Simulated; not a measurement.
# O2BaCr, a composed functional: a self-consistent calculation at fixed positions

Program: an electronic-structure code (development build), plane waves with its own PAW datasets. The cell is a known structure type with other elements put in, at an estimated volume. It was generated, and needn't be a real material.

## Input

Lengths are in Å, energies in eV and positions fractional. Keys for the starting density, mixing and convergence are left out.

```yaml
crystal:
  lattice:
    - [3.400392, 0.0, 0.0]
    - [-1.700196, 2.944826, 0.0]
    - [0.0, -1.963214, 5.63845]
  atoms:
    - { symbol: O, position: [0.2416, 0.4832, 0.7248], spin: 0.0 }
    - { symbol: O, position: [0.7584, 0.5168, 0.2752], spin: 0.0 }
    - { symbol: Ba, position: [0.0, 0.0, 0.0], spin: 0.0 }
    - { symbol: Cr, position: [0.5, 0.0, 0.5], spin: 2.1 }
  symmetry: { detect: false, time_reversal: true }
kpoints:
  mp_grid: { grid: [4, 4, 2], shift: [0, 0, 0] }
magnetization:
  spin_polarized: true
scf:
  occupations: { method: cold, width: 0.0249 }
hamiltonian:
  pseudopotentials: { kind: paw }
  xc:
    exchange: pbe
    correlation: pbe
    exx: [{ coeff: 0.396, omega: 0.714 }, { coeff: 0.058 }]
basis:
  ecutwfc: 420
```

## Result

The hybrid ran on the mesh above. Its free energy and density were then corrected to a 6×6×3 mesh, by adding the change that a PBE run showed between the two meshes.

- Free energy: -10468.9214 eV per cell, -2617.2304 eV per atom (its zero depends on the PAW datasets)
- Valence electrons: 36
- k-points at the start of the run: 20
- Spin: collinear
- Total spin moment of the cell: about 3.9 μB

Electrons near each atom are the smooth valence density's integral over a sphere (radii in Å: O 0.95, Ba 1.40, Cr 1.40). The spheres may overlap, only waves up to 11 Å⁻¹ are summed, and the values aren't ionic charges. The spin moments are the program's own, from other spheres that don't overlap.

| Atom | Electrons | Spin moment, μB |
|---|---|---|
| O 1 | 5.72 | 0.02 |
| O 2 | 5.72 | 0.02 |
| Ba 3 | 7.63 | 0.01 |
| Cr 4 | 12.84 | 3.43 |

Long-wave Fourier components of the smooth valence density, as its integral over the cell times exp(-iG·r), in electrons:

| h k l | d, Å | Re | Im |
|---|---|---|---|
| 0 0 1 | 5.638 | -6.85 | 0.00 |
| 1 0 0 | 2.901 | -5.46 | 0.00 |
| 1 -1 0 | 2.901 | -5.39 | 0.00 |
| 0 1 -1 | 2.901 | -5.40 | 0.00 |
| 0 0 2 | 2.819 | 3.69 | 0.00 |
| 0 1 0 | 2.781 | 3.25 | 0.00 |
| 1 0 -1 | 2.781 | 3.24 | 0.00 |
| 1 -1 1 | 2.781 | 3.25 | 0.00 |
| 1 0 1 | 2.417 | 17.8 | 0.00 |
| 1 -1 -1 | 2.417 | 17.6 | 0.00 |
| 0 1 -2 | 2.417 | 17.6 | 0.00 |
| 0 1 1 | 2.221 | -4.20 | 0.00 |
| 1 0 -2 | 2.221 | -4.10 | 0.00 |
| 1 -1 2 | 2.221 | -4.19 | 0.00 |

This state isn't known to be the ground state.
